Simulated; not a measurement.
# Os12Lu6Si12, r2SCAN: a self-consistent calculation at fixed positions

Program: an electronic-structure code (development build), plane waves with its own PAW datasets. The cell is a slab in vacuum. It was generated, and needn't be a real material.

## Input

Lengths are in Å, energies in eV and positions fractional. Keys for the starting density, mixing and convergence are left out.

```yaml
crystal:
  lattice:
    - [5.65462, 0.0, 0.0]
    - [-1.476786, -3.870796, 0.0]
    - [0.0, 0.0, 30.409894]
  atoms:
    - { symbol: Os, position: [0.528351, 0.748064, 0.009789] }
    - { symbol: Os, position: [0.813276, 0.919754, 0.135996] }
    - { symbol: Os, position: [0.154073, 0.093616, 0.263227] }
    - { symbol: Os, position: [0.438185, 0.224989, 0.384097] }
    - { symbol: Os, position: [0.733121, 0.380287, 0.51021] }
    - { symbol: Os, position: [0.0493, 0.549471, 0.634718] }
    - { symbol: Os, position: [0.665917, 0.330006, 0.071056] }
    - { symbol: Os, position: [0.983003, 0.489846, 0.197132] }
    - { symbol: Os, position: [0.28859, 0.651715, 0.318093] }
    - { symbol: Os, position: [0.574552, 0.773083, 0.441221] }
    - { symbol: Os, position: [0.877865, 0.935185, 0.571764] }
    - { symbol: Os, position: [0.19435, 0.105971, 0.697152] }
    - { symbol: Lu, position: [0.068117, 0.06072, 0.041238] }
    - { symbol: Lu, position: [0.395807, 0.169952, 0.163565] }
    - { symbol: Lu, position: [0.695875, 0.349939, 0.292004] }
    - { symbol: Lu, position: [0.021523, 0.521004, 0.417082] }
    - { symbol: Lu, position: [0.31183, 0.641311, 0.539631] }
    - { symbol: Lu, position: [0.613202, 0.813546, 0.668061] }
    - { symbol: Si, position: [0.468199, 0.730858, 0.085329] }
    - { symbol: Si, position: [0.752209, 0.885706, 0.212782] }
    - { symbol: Si, position: [0.071954, 0.049295, 0.337579] }
    - { symbol: Si, position: [0.375342, 0.167236, 0.461229] }
    - { symbol: Si, position: [0.680978, 0.354931, 0.585947] }
    - { symbol: Si, position: [0.979127, 0.478072, 0.711431] }
    - { symbol: Si, position: [0.027581, 0.521376, 0.117703] }
    - { symbol: Si, position: [0.351751, 0.665194, 0.240072] }
    - { symbol: Si, position: [0.659813, 0.816016, 0.368586] }
    - { symbol: Si, position: [0.953509, 0.981911, 0.495446] }
    - { symbol: Si, position: [0.24174, 0.126322, 0.619831] }
    - { symbol: Si, position: [0.540483, 0.262525, 0.742879] }
kpoints:
  mp_grid: { grid: [4, 5, 1], shift: [0.5, 0.5, 0.0] }
magnetization:
  spin_polarized: false
scf:
  occupations: { method: methfessel_paxton, width: 0.0259 }
  lower_state_search: "off"
hamiltonian:
  pseudopotentials: { kind: paw }
  xc: r2scan
basis:
  ecutwfc: 500
```

## Result

- Free energy: -232913.9977 eV per cell, -7763.7999 eV per atom (its zero depends on the PAW datasets)
- Energy extrapolated to zero smearing: -232913.9977 eV per cell
- Valence electrons: 390
- k-points at the start of the run: 10
- Spin: not polarised

Electrons near each atom are the smooth valence density's integral over a sphere (radii in Å: Os 1.40, Lu 1.40, Si 1.40). The spheres may overlap, only waves up to 11 Å⁻¹ are summed, and the values aren't ionic charges.

| Atom | Electrons |
|---|---|
| Os 1 | 14.69 |
| Os 2 | 15.18 |
| Os 3 | 15.16 |
| Os 4 | 15.19 |
| Os 5 | 15.18 |
| Os 6 | 15.21 |
| Os 7 | 15.05 |
| Os 8 | 15.11 |
| Os 9 | 15.14 |
| Os 10 | 15.21 |
| Os 11 | 15.23 |
| Os 12 | 15.14 |
| Lu 13 | 22.71 |
| Lu 14 | 22.80 |
| Lu 15 | 22.81 |
| Lu 16 | 22.79 |
| Lu 17 | 22.77 |
| Lu 18 | 22.75 |
| Si 19 | 4.21 |
| Si 20 | 4.02 |
| Si 21 | 4.18 |
| Si 22 | 4.13 |
| Si 23 | 4.19 |
| Si 24 | 3.76 |
| Si 25 | 4.04 |
| Si 26 | 4.25 |
| Si 27 | 4.22 |
| Si 28 | 3.99 |
| Si 29 | 4.18 |
| Si 30 | 3.26 |

Long-wave Fourier components of the smooth valence density, as its integral over the cell times exp(-iG·r), in electrons:

| h k l | d, Å | Re | Im |
|---|---|---|---|
| 0 0 1 | 30.410 | -74.7 | -90.2 |
| 0 0 2 | 15.205 | 14.4 | -80.7 |
| 0 0 3 | 10.137 | 36.7 | -21.5 |
| 0 0 4 | 7.603 | -0.08 | -1.03 |
| 0 0 5 | 6.082 | -10.2 | -25.8 |
| 1 0 0 | 5.283 | -4.53 | 0.23 |
| 1 0 1 | 5.205 | -0.22 | 7.47 |
| 1 0 -1 | 5.205 | 2.03 | 1.87 |
| 0 0 6 | 5.068 | 26.0 | -30.0 |
| 1 0 2 | 4.990 | 9.09 | -0.03 |
| 1 0 -2 | 4.990 | -10.2 | 23.6 |
| 1 0 3 | 4.685 | 2.94 | 3.11 |
| 1 0 -3 | 4.685 | -9.05 | -14.4 |
| 0 0 7 | 4.344 | 48.1 | 5.56 |

This state isn't known to be the ground state.
